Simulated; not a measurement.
# CrF3Na, PBE +U: a self-consistent calculation at fixed positions

Program: an electronic-structure code (development build), plane waves with its own PAW datasets. The cell is a known structure type with other elements put in, at an estimated volume. It was generated, and needn't be a real material.

## Input

Lengths are in Å, energies in eV and positions fractional. Keys for the starting density, mixing and convergence are left out.

```yaml
crystal:
  lattice:
    - [4.29364266, 0.0, 0.0]
    - [0.0, 4.29364266, 0.0]
    - [0.0, 0.0, 4.29364266]
  atoms:
    - { symbol: Cr, position: [0.0, 0.0, 0.0], spin: -0.34 }
    - { symbol: F, position: [0.5, 0.0, 0.0], spin: 0.6 }
    - { symbol: F, position: [0.0, 0.5, 0.0], spin: 0.6 }
    - { symbol: F, position: [0.0, 0.0, 0.5], spin: 0.6 }
    - { symbol: Na, position: [0.5, 0.5, 0.5], spin: 0.6 }
kpoints:
  mp_grid: { grid: [4, 4, 4], shift: [0.5, 0.5, 0.5] }
magnetization:
  spin_polarized: true
scf:
  occupations: { method: fermi_dirac, width: 0.0474 }
hamiltonian:
  pseudopotentials: { kind: paw }
  xc: pbe
  hubbard:
    projectors: all-electron-ortho-atomic
    sites: [{ species: Cr, l: d, u_eff: 3.28 }]
basis:
  ecutwfc: 420
```

## Result

- Free energy: -7291.3037 eV per cell, -1458.2607 eV per atom (its zero depends on the PAW datasets)
- Valence electrons: 44
- Spin: collinear
- Total spin moment of the cell: about -4.0 μB

Electrons near each atom are the smooth valence density's integral over a sphere (radii in Å: Cr 1.40, F 0.96, Na 1.40). The spheres may overlap, only waves up to 11 Å⁻¹ are summed, and the values aren't ionic charges. The spin moments are the program's own, from other spheres that don't overlap.

| Atom | Electrons | Spin moment, μB |
|---|---|---|
| Cr 1 | 12.99 | -3.29 |
| F 2 | 6.69 | 0.00 |
| F 3 | 6.70 | -0.04 |
| F 4 | 6.70 | -0.04 |
| Na 5 | 8.05 | 0.00 |

Eigenvalues of the Hubbard occupation matrices (spin up; spin down):

- Cr 1 3d: 0.04 0.04 0.04 0.08 0.09; 0.14 0.98 0.99 0.99 0.99

Long-wave Fourier components of the smooth valence density, as its integral over the cell times exp(-iG·r), in electrons:

| h k l | d, Å | Re | Im |
|---|---|---|---|
| 0 0 1 | 4.294 | 9.95 | 0.00 |
| 0 1 0 | 4.294 | 9.95 | 0.00 |
| 1 0 0 | 4.294 | 10.1 | 0.00 |
| 0 1 1 | 3.036 | 10.4 | 0.00 |
| 0 1 -1 | 3.036 | 10.4 | 0.00 |
| 1 0 1 | 3.036 | 10.5 | 0.00 |
| 1 0 -1 | 3.036 | 10.5 | 0.00 |
| 1 1 0 | 3.036 | 10.5 | 0.00 |
| 1 -1 0 | 3.036 | 10.5 | 0.00 |
| 1 1 1 | 2.479 | -12.5 | 0.00 |
| 1 1 -1 | 2.479 | -12.5 | 0.00 |
| 1 -1 1 | 2.479 | -12.5 | 0.00 |
| 1 -1 -1 | 2.479 | -12.5 | 0.00 |
| 0 0 2 | 2.147 | 25.7 | 0.00 |

This state isn't known to be the ground state.
